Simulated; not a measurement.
# N2Ti2Br2Cl3Al, r2SCAN: a self-consistent calculation at fixed positions

Program: an electronic-structure code (development build), plane waves with its own PAW datasets. The cell is a stack of two films. It was generated, and needn't be a real material.

## Input

Lengths are in Å, energies in eV and positions fractional. Keys for the starting density, mixing and convergence are left out.

```yaml
crystal:
  lattice:
    - [3.723772, 0.107531, 0.128706]
    - [-0.262899, -9.041061, -0.024827]
    - [0.230039, 0.01815, 6.46784]
  atoms:
    - { symbol: "N", position: [0.269138, 0.542119, 0.276951], spin: 0.0 }
    - { symbol: "N", position: [0.708691, 0.66731, 0.07786], spin: 0.0 }
    - { symbol: Ti, position: [0.222814, 0.717429, 0.070813], spin: 1.0 }
    - { symbol: Ti, position: [0.772559, 0.521421, 0.267352], spin: 1.0 }
    - { symbol: Br, position: [0.263181, 0.849367, 0.441851], spin: 0.0 }
    - { symbol: Br, position: [0.780568, 0.253524, 0.4084], spin: 0.0 }
    - { symbol: Cl, position: [0.618339, 0.655955, 0.754164], spin: 0.0 }
    - { symbol: Cl, position: [0.058437, 0.977313, 0.61807], spin: 0.0 }
    - { symbol: Cl, position: [0.077726, 0.319056, 0.903453], spin: 0.0 }
    - { symbol: Al, position: [0.584625, 0.16756, 0.759316], spin: 0.0 }
kpoints:
  mp_grid: { grid: [5, 2, 3], shift: [0.0, 0.0, 0.0] }
magnetization:
  spin_polarized: true
scf:
  occupations: { method: fermi_dirac, width: 0.0322 }
hamiltonian:
  pseudopotentials: { kind: paw }
  xc: r2scan
basis:
  ecutwfc: 500
```

## Result

- Free energy: -15156.5732 eV per cell, -1515.6573 eV per atom (its zero depends on the PAW datasets)
- Energy extrapolated to zero smearing: -15156.5729 eV per cell
- Valence electrons: 72
- k-points at the start of the run: 16
- Spin: collinear, with every site's spin moment under 0.01 μB

Electrons near each atom are the smooth valence density's integral over a sphere (radii in Å: N 1.02, Ti 1.40, Br 1.40, Cl 1.28, Al 1.40). The spheres may overlap, only waves up to 11 Å⁻¹ are summed, and the values aren't ionic charges.

| Atom | Electrons |
|---|---|
| N 1 | 4.99 |
| N 2 | 5.10 |
| Ti 3 | 11.38 |
| Ti 4 | 11.85 |
| Br 5 | 6.89 |
| Br 6 | 6.19 |
| Cl 7 | 6.26 |
| Cl 8 | 6.81 |
| Cl 9 | 6.23 |
| Al 10 | 1.89 |

Long-wave Fourier components of the smooth valence density, as its integral over the cell times exp(-iG·r), in electrons:

| h k l | d, Å | Re | Im |
|---|---|---|---|
| 0 1 0 | 9.030 | -15.7 | 14.9 |
| 0 0 1 | 6.456 | 2.17 | -11.3 |
| 0 1 -1 | 5.258 | -16.7 | -7.34 |
| 0 1 1 | 5.245 | -4.49 | 22.3 |
| 0 2 0 | 4.515 | -5.27 | -8.25 |
| 1 0 0 | 3.712 | 5.50 | -0.20 |
| 0 2 -1 | 3.704 | -7.30 | -2.07 |
| 0 2 1 | 3.696 | -14.9 | -12.8 |
| 1 -1 0 | 3.505 | -4.26 | -2.91 |
| 1 1 0 | 3.366 | 9.55 | -13.1 |
| 1 0 1 | 3.320 | 1.97 | -3.96 |
| 0 0 2 | 3.228 | -3.49 | -0.89 |
| 1 -1 1 | 3.171 | -6.73 | 15.3 |
| 1 0 -1 | 3.125 | -1.67 | -3.70 |

This state isn't known to be the ground state.
